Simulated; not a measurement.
# CoTi, PBE: a self-consistent calculation at fixed positions

Program: an electronic-structure code (development build), plane waves with its own PAW datasets. The cell is a known structure type with other elements put in, at an estimated volume. It was generated, and needn't be a real material.

## Input

Lengths are in Å, energies in eV and positions fractional. Keys for the starting density, mixing and convergence are left out.

```yaml
crystal:
  lattice:
    - [2.971585, 0.0, 0.0]
    - [0.0, 2.971585, 0.0]
    - [0.0, 0.0, 2.971585]
  atoms:
    - { symbol: Co, position: [0.0, 0.0, 0.0] }
    - { symbol: Ti, position: [0.5, 0.5, 0.5] }
kpoints:
  mp_grid: { grid: [6, 6, 6], shift: [0.0, 0.0, 0.0] }
magnetization:
  spin_polarized: false
scf:
  occupations: { method: cold, width: 0.0496 }
  lower_state_search: "off"
hamiltonian:
  pseudopotentials: { kind: paw }
  xc: pbe
basis:
  ecutwfc: 420
```

## Result

- Free energy: -7626.6014 eV per cell, -3813.3007 eV per atom (its zero depends on the PAW datasets)
- Energy extrapolated to zero smearing: -7626.6011 eV per cell
- Valence electrons: 29
- k-points at the start of the run: 20
- Spin: not polarised

Electrons near each atom are the smooth valence density's integral over a sphere (radii in Å: Co 1.39, Ti 1.40). The spheres may overlap, only waves up to 11 Å⁻¹ are summed, and the values aren't ionic charges.

| Atom | Electrons |
|---|---|
| Co 1 | 16.99 |
| Ti 2 | 11.22 |

Long-wave Fourier components of the smooth valence density, as its integral over the cell times exp(-iG·r), in electrons:

| h k l | d, Å | Re | Im |
|---|---|---|---|
| 0 0 1 | 2.972 | 5.34 | 0.00 |
| 0 1 0 | 2.972 | 5.34 | 0.00 |
| 1 0 0 | 2.972 | 5.34 | 0.00 |
| 0 1 1 | 2.101 | 15.0 | 0.00 |
| 0 1 -1 | 2.101 | 15.0 | 0.00 |
| 1 0 1 | 2.101 | 15.0 | 0.00 |
| 1 0 -1 | 2.101 | 15.0 | 0.00 |
| 1 1 0 | 2.101 | 15.0 | 0.00 |
| 1 -1 0 | 2.101 | 15.0 | 0.00 |
| 1 1 1 | 1.716 | 4.34 | 0.00 |
| 1 1 -1 | 1.716 | 4.34 | 0.00 |
| 1 -1 1 | 1.716 | 4.34 | 0.00 |
| 1 -1 -1 | 1.716 | 4.34 | 0.00 |
| 0 0 2 | 1.486 | 9.90 | 0.00 |

This state isn't known to be the ground state.
